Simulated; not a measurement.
# Y2As2, a composed functional: a self-consistent calculation at fixed positions

Program: an electronic-structure code (development build), plane waves with its own PAW datasets. The cell is strained, with displaced atoms. It was generated, and needn't be a real material.

## Input

Lengths are in Å, energies in eV and positions fractional. Keys for the starting density, mixing and convergence are left out.

```yaml
crystal:
  lattice:
    - [-2.950196, 5.842628, 2.967012]
    - [2.920786, 0.001364, 2.934874]
    - [2.94199, 2.927131, -0.01984]
  atoms:
    - { symbol: "Y", position: [0.999635, 0.960636, 0.038181] }
    - { symbol: "Y", position: [0.517227, 0.549697, 0.973208] }
    - { symbol: As, position: [0.233173, 0.69136, 0.52425] }
    - { symbol: As, position: [0.733307, 0.218892, 0.492876] }
kpoints:
  mp_grid: { grid: [3, 5, 5], shift: [0.5, 0.5, 0.0] }
magnetization:
  spin_polarized: false
scf:
  occupations: { method: methfessel_paxton, width: 0.0721 }
  lower_state_search: "off"
hamiltonian:
  pseudopotentials: { kind: paw }
  xc: { exchange: rpbe, correlation: none }
basis:
  ecutwfc: 420
```

## Result

- Free energy: -17245.3274 eV per cell, -4311.3319 eV per atom (its zero depends on the PAW datasets)
- Energy extrapolated to zero smearing: -17245.3275 eV per cell
- Valence electrons: 52
- k-points at the start of the run: 38
- Spin: not polarised

Electrons near each atom are the smooth valence density's integral over a sphere (radii in Å: Y 1.40, As 1.40). The spheres may overlap, only waves up to 11 Å⁻¹ are summed, and the values aren't ionic charges.

| Atom | Electrons |
|---|---|
| Y 1 | 8.83 |
| Y 2 | 8.87 |
| As 3 | 14.27 |
| As 4 | 14.36 |

Long-wave Fourier components of the smooth valence density, as its integral over the cell times exp(-iG·r), in electrons:

| h k l | d, Å | Re | Im |
|---|---|---|---|
| 1 0 0 | 6.805 | 0.06 | 0.98 |
| 0 1 0 | 3.545 | -1.75 | 2.89 |
| 1 0 1 | 3.538 | 2.03 | -1.74 |
| 0 1 1 | 3.534 | -0.22 | 0.89 |
| 0 0 1 | 3.411 | -10.2 | 0.76 |
| 2 0 0 | 3.403 | -9.73 | -5.89 |
| 1 1 1 | 3.380 | -9.03 | -8.64 |
| 1 -1 0 | 3.378 | -9.93 | 3.61 |
| 1 1 0 | 2.953 | 28.1 | 6.77 |
| 1 -1 -1 | 2.939 | 30.1 | -2.31 |
| 2 0 1 | 2.924 | 29.6 | 1.72 |
| 1 0 -1 | 2.719 | -1.79 | 2.10 |
| 2 1 1 | 2.690 | 0.49 | 1.77 |
| 2 -1 0 | 2.683 | 1.47 | -1.69 |

This state isn't known to be the ground state.
